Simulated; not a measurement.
# Fe2Rb2S4, PBE0: a self-consistent calculation at fixed positions

Program: an electronic-structure code (development build), plane waves with its own PAW datasets. The cell is strained, with displaced atoms. It was generated, and needn't be a real material.

## Input

Lengths are in Å, energies in eV and positions fractional. Keys for the starting density, mixing and convergence are left out.

```yaml
crystal:
  lattice:
    - [3.463233, 5.814008, -0.066131]
    - [3.631873, -5.918351, -0.044688]
    - [2.104309, -0.020519, -5.068787]
  atoms:
    - { symbol: Fe, position: [0.960093, 0.911272, 0.805031] }
    - { symbol: Fe, position: [0.951636, 0.982503, 0.283174] }
    - { symbol: Rb, position: [0.390388, 0.651793, 0.771742] }
    - { symbol: Rb, position: [0.66241, 0.327225, 0.228706] }
    - { symbol: S, position: [0.344739, 0.108866, 0.937629] }
    - { symbol: S, position: [0.890393, 0.685178, 0.533166] }
    - { symbol: S, position: [0.718736, 0.920593, 0.087884] }
    - { symbol: S, position: [0.100924, 0.26556, 0.393787] }
kpoints:
  mp_grid: { grid: [2, 2, 2], shift: [0, 0, 0] }
magnetization:
  spin_polarized: false
scf:
  occupations: { method: fermi_dirac }
hamiltonian:
  pseudopotentials: { kind: paw }
  xc: pbe0
total_charge: 1
basis:
  ecutwfc: 420
```

## Result

The hybrid ran on the mesh above. Its free energy and density were then corrected to a 3×3×4 mesh, by adding the change that a PBE run showed between the two meshes.

- Free energy: -19114.4913 eV per cell, -2389.3114 eV per atom (its zero depends on the PAW datasets)
- Valence electrons: 73
- k-points at the start of the run: 8
- Spin: not polarised

Electrons near each atom are the smooth valence density's integral over a sphere (radii in Å: Fe 1.40, Rb 1.40, S 1.32). The spheres may overlap, only waves up to 11 Å⁻¹ are summed, and the values aren't ionic charges.

| Atom | Electrons |
|---|---|
| Fe 1 | 15.59 |
| Fe 2 | 16.53 |
| Rb 3 | 7.44 |
| Rb 4 | 7.46 |
| S 5 | 5.05 |
| S 6 | 5.40 |
| S 7 | 5.62 |
| S 8 | 5.32 |

Long-wave Fourier components of the smooth valence density, as its integral over the cell times exp(-iG·r), in electrons:

| h k l | d, Å | Re | Im |
|---|---|---|---|
| 1 -1 0 | 5.864 | 29.5 | -1.34 |
| 0 1 0 | 5.761 | 24.8 | 7.44 |
| 1 0 0 | 5.624 | 22.4 | 10.1 |
| 0 0 1 | 5.035 | 3.64 | -3.03 |
| 0 1 1 | 4.691 | -8.54 | -3.08 |
| 1 0 1 | 4.630 | 3.08 | -3.83 |
| 1 -1 1 | 3.829 | 1.77 | -0.95 |
| 1 -1 -1 | 3.812 | -2.02 | -1.37 |
| 1 1 1 | 3.424 | -0.37 | 0.92 |
| 1 -2 0 | 3.394 | 27.3 | -9.18 |
| 2 -1 0 | 3.310 | 29.8 | 3.20 |
| 0 1 -1 | 3.267 | 19.4 | 4.13 |
| 1 1 0 | 3.254 | 18.9 | 13.0 |
| 1 0 -1 | 3.236 | -13.8 | 2.82 |

This state isn't known to be the ground state.
